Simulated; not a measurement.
# PdI2Cs2Br4, PBE: a self-consistent calculation at fixed positions

Program: an electronic-structure code (development build), plane waves with its own PAW datasets. The cell matches entry 1535198 of the Crystallography Open Database, at 0.994 times its volume per atom.

## Input

Lengths are in Å, energies in eV and positions fractional. Keys for the starting density, mixing and convergence are left out.

```yaml
crystal:
  lattice:
    - [-4.236426, 4.236426, 4.533689]
    - [4.236426, -4.236426, 4.533689]
    - [4.236426, 4.236426, -4.533689]
  atoms:
    - { symbol: Pd, position: [0.0, 0.0, 0.0] }
    - { symbol: I, position: [0.34815, 0.34815, 0.0] }
    - { symbol: I, position: [0.65185, 0.65185, 0.0] }
    - { symbol: Cs, position: [0.75, 0.25, 0.5] }
    - { symbol: Cs, position: [0.25, 0.75, 0.5] }
    - { symbol: Br, position: [0.20356, 0.20356, 0.40712] }
    - { symbol: Br, position: [0.20356, 0.79644, 0.0] }
    - { symbol: Br, position: [0.79644, 0.79644, 0.59288] }
    - { symbol: Br, position: [0.79644, 0.20356, 0.0] }
kpoints:
  mp_grid: { grid: [3, 3, 3], shift: [0.0, 0.0, 0.0] }
magnetization:
  spin_polarized: false
scf:
  occupations: { method: fermi_dirac }
  lower_state_search: "off"
hamiltonian:
  pseudopotentials: { kind: paw }
  xc: pbe
basis:
  ecutwfc: 420
```

## Result

- Free energy: -44481.4845 eV per cell, -4942.3872 eV per atom (its zero depends on the PAW datasets)
- Energy extrapolated to zero smearing: -44481.4821 eV per cell
- Valence electrons: 98
- k-points at the start of the run: 6
- Spin: not polarised

Electrons near each atom are the smooth valence density's integral over a sphere (radii in Å: Pd 1.40, I 1.40, Cs 1.40, Br 1.40). The spheres may overlap, only waves up to 11 Å⁻¹ are summed, and the values aren't ionic charges.

| Atom | Electrons |
|---|---|
| Pd 1 | 17.35 |
| I 2 | 15.03 |
| I 3 | 15.03 |
| Cs 4 | 6.68 |
| Cs 5 | 6.68 |
| Br 6 | 6.10 |
| Br 7 | 6.10 |
| Br 8 | 6.10 |
| Br 9 | 6.10 |

Long-wave Fourier components of the smooth valence density, as its integral over the cell times exp(-iG·r), in electrons:

| h k l | d, Å | Re | Im |
|---|---|---|---|
| 0 1 0 | 6.191 | 5.56 | 0.00 |
| 0 1 -1 | 6.191 | 5.56 | 0.00 |
| 1 0 0 | 6.191 | 5.56 | 0.00 |
| 1 0 -1 | 6.191 | 5.56 | 0.00 |
| 0 0 1 | 5.991 | 33.9 | 0.00 |
| 1 -1 0 | 5.991 | 33.9 | 0.00 |
| 1 1 -1 | 4.534 | 14.2 | 0.00 |
| 1 -1 1 | 4.236 | 34.3 | 0.00 |
| 1 -1 -1 | 4.236 | 34.3 | 0.00 |
| 0 2 -1 | 3.615 | 14.8 | 0.00 |
| 1 1 0 | 3.615 | 14.8 | 0.00 |
| 1 1 -2 | 3.615 | 14.8 | 0.00 |
| 2 0 -1 | 3.615 | 14.8 | 0.00 |
| 0 1 1 | 3.496 | -3.83 | 0.00 |

This state isn't known to be the ground state.
